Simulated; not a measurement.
# Zn2Si2Cl2, PBE: a self-consistent calculation at fixed positions

Program: an electronic-structure code (development build), plane waves with its own PAW datasets. The cell is a known structure type with other elements put in, at an estimated volume. It was generated, and needn't be a real material.

## Input

Lengths are in Å, energies in eV and positions fractional. Keys for the starting density, mixing and convergence are left out.

```yaml
crystal:
  lattice:
    - [3.723646, 0.0, 0.0]
    - [0.0, 3.723646, 0.0]
    - [0.0, 0.0, 7.054825]
  atoms:
    - { symbol: Zn, position: [0.0, 0.5, 0.171] }
    - { symbol: Zn, position: [0.5, 0.0, 0.829] }
    - { symbol: Si, position: [0.0, 0.0, 0.0] }
    - { symbol: Si, position: [0.5, 0.5, 0.0] }
    - { symbol: Cl, position: [0.0, 0.5, 0.65] }
    - { symbol: Cl, position: [0.5, 0.0, 0.35] }
kpoints:
  mp_grid: { grid: [5, 5, 3], shift: [0.0, 0.0, 0.5] }
magnetization:
  spin_polarized: false
scf:
  occupations: { method: fermi_dirac }
  lower_state_search: "off"
hamiltonian:
  pseudopotentials: { kind: paw }
  xc: pbe
basis:
  ecutwfc: 420
```

## Result

- Free energy: -10065.2299 eV per cell, -1677.5383 eV per atom (its zero depends on the PAW datasets)
- Energy extrapolated to zero smearing: -10065.1834 eV per cell
- Valence electrons: 46
- k-points at the start of the run: 12
- Spin: not polarised

Electrons near each atom are the smooth valence density's integral over a sphere (radii in Å: Zn 1.40, Si 1.40, Cl 1.28). The spheres may overlap, only waves up to 11 Å⁻¹ are summed, and the values aren't ionic charges.

| Atom | Electrons |
|---|---|
| Zn 1 | 11.88 |
| Zn 2 | 11.88 |
| Si 3 | 4.01 |
| Si 4 | 4.01 |
| Cl 5 | 6.15 |
| Cl 6 | 6.15 |

Long-wave Fourier components of the smooth valence density, as its integral over the cell times exp(-iG·r), in electrons:

| h k l | d, Å | Re | Im |
|---|---|---|---|
| 0 0 1 | 7.055 | 9.57 | 0.00 |
| 0 0 2 | 3.527 | -9.14 | 0.00 |
| 0 1 1 | 3.293 | 0.00 | 8.96 |
| 0 1 -1 | 3.293 | 0.00 | -8.96 |
| 1 0 1 | 3.293 | 0.00 | -8.96 |
| 1 0 -1 | 3.293 | 0.00 | 8.96 |
| 1 1 0 | 2.633 | -19.7 | 0.00 |
| 1 -1 0 | 2.633 | -19.7 | 0.00 |
| 0 1 2 | 2.561 | 0.00 | 18.1 |
| 0 1 -2 | 2.561 | 0.00 | -18.1 |
| 1 0 2 | 2.561 | 0.00 | -18.1 |
| 1 0 -2 | 2.561 | 0.00 | 18.1 |
| 1 1 1 | 2.467 | -3.30 | 0.00 |
| 1 1 -1 | 2.467 | -3.30 | 0.00 |

This state isn't known to be the ground state.
